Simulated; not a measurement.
# Pb2F2Br2, BLYP with spin-orbit coupling: a self-consistent calculation at fixed positions

Program: an electronic-structure code (development build), plane waves with its own PAW datasets. The cell is strained, with displaced atoms. It was generated, and needn't be a real material.

## Input

Lengths are in Å, energies in eV and positions fractional. Keys for the starting density, mixing and convergence are left out.

```yaml
crystal:
  lattice:
    - [4.165848, 0.003085, -0.141493]
    - [0.003085, 4.226269, 0.08656]
    - [-0.256922, 0.157175, 7.584029]
  atoms:
    - { symbol: Pb, position: [0.994293, 0.487592, 0.220313] }
    - { symbol: Pb, position: [0.472415, 0.987349, 0.837558] }
    - { symbol: F, position: [0.02255, 0.032747, 0.990445] }
    - { symbol: F, position: [0.518115, 0.516379, 0.991525] }
    - { symbol: Br, position: [0.017602, 0.537025, 0.659344] }
    - { symbol: Br, position: [0.528997, 0.99297, 0.35735] }
kpoints:
  mp_grid: { grid: [4, 4, 3], shift: [0.0, 0.0, 0.5] }
magnetization:
  noncollinear: true
  spin_orbit: true
scf:
  occupations: { method: fermi_dirac, width: 0.0453 }
hamiltonian:
  pseudopotentials: { kind: paw_fr }
  xc: blyp
basis:
  ecutwfc: 420
```

## Result

- Free energy: -31163.2624 eV per cell, -5193.8771 eV per atom (its zero depends on the PAW datasets)
- Energy extrapolated to zero smearing: -31163.2624 eV per cell
- Valence electrons: 56
- k-points at the start of the run: 26
- Spin: spinor wavefunctions, with every site's spin moment under 0.01 μB

Electrons near each atom are the smooth valence density's integral over a sphere (radii in Å: Pb 1.40, F 0.96, Br 1.40). The spheres may overlap, only waves up to 11 Å⁻¹ are summed, and the values aren't ionic charges.

| Atom | Electrons |
|---|---|
| Pb 1 | 11.76 |
| Pb 2 | 11.87 |
| F 3 | 6.69 |
| F 4 | 6.70 |
| Br 5 | 6.10 |
| Br 6 | 6.07 |

Long-wave Fourier components of the smooth valence density, as its integral over the cell times exp(-iG·r), in electrons:

| h k l | d, Å | Re | Im |
|---|---|---|---|
| 0 0 1 | 7.566 | 15.1 | -0.35 |
| 0 1 0 | 4.224 | 0.01 | 0.60 |
| 1 0 0 | 4.159 | 0.17 | -1.18 |
| 0 0 2 | 3.783 | -3.16 | 6.35 |
| 0 1 1 | 3.754 | 0.68 | 9.05 |
| 1 0 -1 | 3.753 | -5.26 | 8.77 |
| 0 1 -1 | 3.625 | 4.31 | -10.9 |
| 1 0 1 | 3.544 | -0.16 | -10.7 |
| 1 1 0 | 2.969 | -9.43 | -4.30 |
| 1 -1 0 | 2.958 | -9.25 | 0.20 |
| 1 0 -2 | 2.898 | -4.38 | 14.1 |
| 0 1 2 | 2.878 | 3.58 | 13.4 |
| 1 -1 -1 | 2.830 | 7.11 | -1.52 |
| 1 1 -1 | 2.782 | 7.73 | -6.18 |

This state isn't known to be the ground state.
